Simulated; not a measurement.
# Rh8B4, a composed functional: a self-consistent calculation at fixed positions

Program: an electronic-structure code (development build), plane waves with its own PAW datasets. The cell is a slab in vacuum. It was generated, and needn't be a real material.

## Input

Lengths are in Å, energies in eV and positions fractional. Keys for the starting density, mixing and convergence are left out.

```yaml
crystal:
  lattice:
    - [3.861639, 0.0, 0.0]
    - [-0.045513, -5.206384, 0.0]
    - [0.0, 0.0, 23.57614086]
  atoms:
    - { symbol: Rh, position: [0.14052, 0.206147, 0.62997287] }
    - { symbol: Rh, position: [0.697525, 0.368971, 0.4819077] }
    - { symbol: Rh, position: [0.21691, 0.677865, 0.43243447] }
    - { symbol: Rh, position: [0.68775, 0.820337, 0.58382239] }
    - { symbol: Rh, position: [0.20963, 0.059604, 0.51910127] }
    - { symbol: Rh, position: [0.706744, 0.510115, 0.36053399] }
    - { symbol: Rh, position: [0.174105, 0.543212, 0.5442885] }
    - { symbol: Rh, position: [0.736886, 0.996333, 0.39236836] }
    - { symbol: B, position: [0.221821, 0.782871, 0.63946602] }
    - { symbol: B, position: [0.699497, 0.783117, 0.48214568] }
    - { symbol: B, position: [0.200342, 0.237225, 0.43040206] }
    - { symbol: B, position: [0.637029, 0.297803, 0.58013142] }
kpoints:
  mp_grid: { grid: [5, 4, 1], shift: [0.0, 0.5, 0.0] }
magnetization:
  spin_polarized: false
scf:
  occupations: { method: fermi_dirac }
  lower_state_search: "off"
hamiltonian:
  pseudopotentials: { kind: paw }
  xc: { exchange: r2scan, correlation: pbesol }
efield:
  axis: 3
  dipole_correction: true
  amplitude: 0.271
basis:
  ecutwfc: 500
```

## Result

- Free energy: -52006.3374 eV per cell, -4333.8615 eV per atom (its zero depends on the PAW datasets)
- Energy extrapolated to zero smearing: -52006.1245 eV per cell
- Valence electrons: 148
- k-points at the start of the run: 10
- Spin: not polarised

Electrons near each atom are the smooth valence density's integral over a sphere (radii in Å: Rh 1.40, B 1.15). The spheres may overlap, only waves up to 11 Å⁻¹ are summed, and the values aren't ionic charges.

| Atom | Electrons |
|---|---|
| Rh 1 | 16.14 |
| Rh 2 | 16.55 |
| Rh 3 | 16.37 |
| Rh 4 | 16.32 |
| Rh 5 | 16.39 |
| Rh 6 | 15.97 |
| Rh 7 | 16.51 |
| Rh 8 | 16.13 |
| B 9 | 2.34 |
| B 10 | 2.66 |
| B 11 | 2.53 |
| B 12 | 2.54 |

Long-wave Fourier components of the smooth valence density, as its integral over the cell times exp(-iG·r), in electrons:

| h k l | d, Å | Re | Im |
|---|---|---|---|
| 0 0 1 | 23.576 | -125 | -2.89 |
| 0 0 2 | 11.788 | 70.1 | 2.65 |
| 0 0 3 | 7.859 | -12.9 | 1.32 |
| 0 0 4 | 5.894 | -20.2 | -6.81 |
| 0 1 0 | 5.206 | -5.95 | 1.47 |
| 0 1 1 | 5.084 | 11.8 | 7.22 |
| 0 1 -1 | 5.084 | -1.65 | -11.4 |
| 0 1 2 | 4.763 | -12.3 | -8.81 |
| 0 1 -2 | 4.763 | 4.71 | 14.1 |
| 0 0 5 | 4.715 | 22.0 | 10.6 |
| 0 1 3 | 4.340 | 8.34 | 5.04 |
| 0 1 -3 | 4.340 | 0.59 | -5.99 |
| 0 0 6 | 3.929 | -5.08 | -10.8 |
| 0 1 4 | 3.902 | -3.67 | -3.46 |

This state isn't known to be the ground state.
